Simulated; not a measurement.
# CrO3Ba, HSE06: a self-consistent calculation at fixed positions

Program: an electronic-structure code (development build), plane waves with its own PAW datasets. The cell is a known structure type with other elements put in, at an estimated volume. It was generated, and needn't be a real material.

## Input

Lengths are in Å, energies in eV and positions fractional. Keys for the starting density, mixing and convergence are left out.

```yaml
crystal:
  lattice:
    - [4.096968, 0.0, 0.0]
    - [0.0, 4.096968, 0.0]
    - [0.0, 0.0, 4.096968]
  atoms:
    - { symbol: Cr, position: [0.5, 0.5, 0.5], spin: 3.0 }
    - { symbol: O, position: [0.5, 0.5, 0.0] }
    - { symbol: O, position: [0.0, 0.5, 0.5] }
    - { symbol: O, position: [0.5, 0.0, 0.5] }
    - { symbol: Ba, position: [0.0, 0.0, 0.0] }
kpoints:
  mp_grid: { grid: [3, 3, 3], shift: [0, 0, 0] }
magnetization:
  spin_polarized: true
scf:
  occupations: { method: gaussian, width: 0.0163 }
hamiltonian:
  pseudopotentials: { kind: paw }
  xc: hse06
basis:
  ecutwfc: 420
```

## Result

The hybrid ran on the mesh above. Its free energy and density were then corrected to a 5×5×5 mesh, by adding the change that a PBE run showed between the two meshes.

- Free energy: -11035.9336 eV per cell, -2207.1867 eV per atom (its zero depends on the PAW datasets)
- Valence electrons: 42
- Spin: collinear
- Total spin moment of the cell: about 2.0 μB

Electrons near each atom are the smooth valence density's integral over a sphere (radii in Å: Cr 1.40, O 0.95, Ba 1.40). The spheres may overlap, only waves up to 11 Å⁻¹ are summed, and the values aren't ionic charges. The spin moments are the program's own, from other spheres that don't overlap.

| Atom | Electrons | Spin moment, μB |
|---|---|---|
| Cr 1 | 13.46 | 2.00 |
| O 2 | 5.64 | -0.10 |
| O 3 | 5.64 | -0.10 |
| O 4 | 5.64 | -0.10 |
| Ba 5 | 7.36 | 0.00 |

Long-wave Fourier components of the smooth valence density, as the integral over the cell of the density times exp(-iG·r), in electrons:

| h k l | d, Å | Re | Im |
|---|---|---|---|
| 0 0 1 | 4.097 | -10.6 | 0.00 |
| 0 1 0 | 4.097 | -10.6 | 0.00 |
| 1 0 0 | 4.097 | -10.6 | 0.00 |
| 0 1 1 | 2.897 | 7.70 | 0.00 |
| 0 1 -1 | 2.897 | 7.64 | 0.00 |
| 1 0 1 | 2.897 | 7.70 | 0.00 |
| 1 0 -1 | 2.897 | 7.64 | 0.00 |
| 1 1 0 | 2.897 | 7.70 | 0.00 |
| 1 -1 0 | 2.897 | 7.64 | 0.00 |
| 1 1 1 | 2.365 | 5.42 | 0.00 |
| 1 1 -1 | 2.365 | 5.38 | 0.00 |
| 1 -1 1 | 2.365 | 5.38 | 0.00 |
| 1 -1 -1 | 2.365 | 5.38 | 0.00 |
| 0 0 2 | 2.049 | 17.0 | 0.00 |

This state isn't known to be the ground state. The atoms' spin moments are those before the correction to the finer mesh. A hybrid can settle in a wrong state on a partly filled d or f shell, so these values are doubtful.
